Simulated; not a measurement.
# Si6Gd4, r2SCAN: a self-consistent calculation at fixed positions

Program: an electronic-structure code (development build), plane waves with its own PAW datasets. The cell is a known structure type with other elements put in, then strained and with its atoms displaced. It was generated, and needn't be a real material.

## Input

Lengths are in Å, energies in eV and positions fractional. Keys for the starting density, mixing and convergence are left out.

```yaml
crystal:
  lattice:
    - [0.042251, 4.290543, -0.106261]
    - [5.313601, -2.091666, 0.097201]
    - [-0.435959, 2.36622, -8.773789]
  atoms:
    - { symbol: Si, position: [0.350532, 0.256211, 0.569561] }
    - { symbol: Si, position: [0.65144, 0.72524, 0.439962] }
    - { symbol: Gd, position: [0.172052, 0.258897, 0.894253] }
    - { symbol: Gd, position: [0.792421, 0.734249, 0.104656] }
    - { symbol: Gd, position: [0.018738, 0.671781, 0.675901] }
    - { symbol: Gd, position: [0.993396, 0.321559, 0.324619] }
    - { symbol: Si, position: [0.265915, 0.911445, 0.3694] }
    - { symbol: Si, position: [0.721156, 0.067325, 0.625872] }
    - { symbol: Si, position: [0.484957, 0.87581, 0.869349] }
    - { symbol: Si, position: [0.498239, 0.140946, 0.12489] }
kpoints:
  mp_grid: { grid: [5, 4, 2], shift: [0.0, 0.5, 0.0] }
magnetization:
  spin_polarized: false
scf:
  occupations: { method: fermi_dirac, width: 0.036 }
  lower_state_search: standard
hamiltonian:
  pseudopotentials: { kind: paw }
  xc: r2scan
basis:
  ecutwfc: 500
```

## Result

- Free energy: -41192.1596 eV per cell, -4119.2160 eV per atom (its zero depends on the PAW datasets)
- Energy extrapolated to zero smearing: -41192.1361 eV per cell
- Valence electrons: 96
- k-points at the start of the run: 20
- Spin: not polarised

Electrons near each atom are the smooth valence density's integral over a sphere (radii in Å: Si 1.40, Gd 1.40). The spheres may overlap, only waves up to 11 Å⁻¹ are summed, and the values aren't ionic charges.

| Atom | Electrons |
|---|---|
| Si 1 | 3.56 |
| Si 2 | 3.58 |
| Gd 3 | 15.95 |
| Gd 4 | 15.91 |
| Gd 5 | 16.00 |
| Gd 6 | 15.99 |
| Si 7 | 3.52 |
| Si 8 | 3.63 |
| Si 9 | 3.49 |
| Si 10 | 3.45 |

Long-wave Fourier components of the smooth valence density, as its integral over the cell times exp(-iG·r), in electrons:

| h k l | d, Å | Re | Im |
|---|---|---|---|
| 0 0 1 | 8.708 | 4.98 | 0.32 |
| 0 1 0 | 5.324 | -7.65 | -0.23 |
| 0 1 -1 | 4.672 | 8.11 | -0.47 |
| 0 1 1 | 4.423 | -0.45 | 0.04 |
| 0 0 2 | 4.354 | -6.76 | -0.11 |
| 1 0 1 | 3.926 | 10.7 | 2.47 |
| 1 -1 1 | 3.906 | 29.8 | -0.75 |
| 1 0 0 | 3.885 | 28.1 | -0.17 |
| 1 -1 0 | 3.791 | 7.83 | 2.37 |
| 0 1 -2 | 3.477 | -28.1 | -0.55 |
| 1 -1 2 | 3.374 | -12.4 | -0.29 |
| 1 0 2 | 3.336 | 7.74 | 3.80 |
| 0 1 2 | 3.273 | 38.0 | 0.91 |
| 1 0 -1 | 3.261 | -17.4 | -0.23 |

This state isn't known to be the ground state.
